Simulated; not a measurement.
# RuNaH2, r2SCAN: a self-consistent calculation at fixed positions

Program: an electronic-structure code (development build), plane waves with its own PAW datasets. The cell is a known structure type with other elements put in, at an estimated volume. It was generated, and needn't be a real material.

## Input

Lengths are in Å, energies in eV and positions fractional. Keys for the starting density, mixing and convergence are left out.

```yaml
crystal:
  lattice:
    - [1.47487549, 2.55455869, 0.0]
    - [-1.47487549, 2.55455869, 0.0]
    - [0.0, -1.70303548, 5.37259482]
  atoms:
    - { symbol: Ru, position: [0.5, 0.5, 0.5] }
    - { symbol: Na, position: [0.0, 0.0, 0.0] }
    - { symbol: H, position: [0.235, 0.235, 0.705] }
    - { symbol: H, position: [0.765, 0.765, 0.295] }
kpoints:
  mp_grid: { grid: [7, 7, 4], shift: [0.0, 0.0, 0.0] }
magnetization:
  spin_polarized: false
scf:
  occupations: { method: fermi_dirac }
  lower_state_search: "off"
hamiltonian:
  pseudopotentials: { kind: paw }
  xc: r2scan
basis:
  ecutwfc: 500
```

## Result

- Free energy: -7410.7958 eV per cell, -1852.6990 eV per atom (its zero depends on the PAW datasets)
- Energy extrapolated to zero smearing: -7410.7699 eV per cell
- Valence electrons: 27
- k-points at the start of the run: 60
- Spin: not polarised

Electrons near each atom are the smooth valence density's integral over a sphere (radii in Å: Ru 1.40, Na 1.40, H 0.66). The spheres may overlap, only waves up to 11 Å⁻¹ are summed, and the values aren't ionic charges.

| Atom | Electrons |
|---|---|
| Ru 1 | 15.04 |
| Na 2 | 8.42 |
| H 3 | 0.64 |
| H 4 | 0.64 |

Long-wave Fourier components of the smooth valence density, as its integral over the cell times exp(-iG·r), in electrons:

| h k l | d, Å | Re | Im |
|---|---|---|---|
| 0 0 1 | 5.373 | -6.14 | 0.00 |
| 0 0 2 | 2.686 | 13.7 | 0.00 |
| 1 1 -1 | 2.523 | -1.80 | 0.00 |
| 0 1 0 | 2.523 | -1.80 | 0.00 |
| 1 0 0 | 2.523 | -1.80 | 0.00 |
| 1 1 0 | 2.435 | 12.7 | 0.00 |
| 0 1 -1 | 2.435 | 12.7 | 0.00 |
| 1 0 -1 | 2.435 | 12.7 | 0.00 |
| 0 1 1 | 2.158 | 13.0 | 0.00 |
| 1 0 1 | 2.158 | 13.0 | 0.00 |
| 1 1 -2 | 2.158 | 13.0 | 0.00 |
| 0 1 -2 | 2.002 | -0.07 | 0.00 |
| 1 1 1 | 2.002 | -0.07 | 0.00 |
| 1 0 -2 | 2.002 | -0.07 | 0.00 |

This state isn't known to be the ground state.
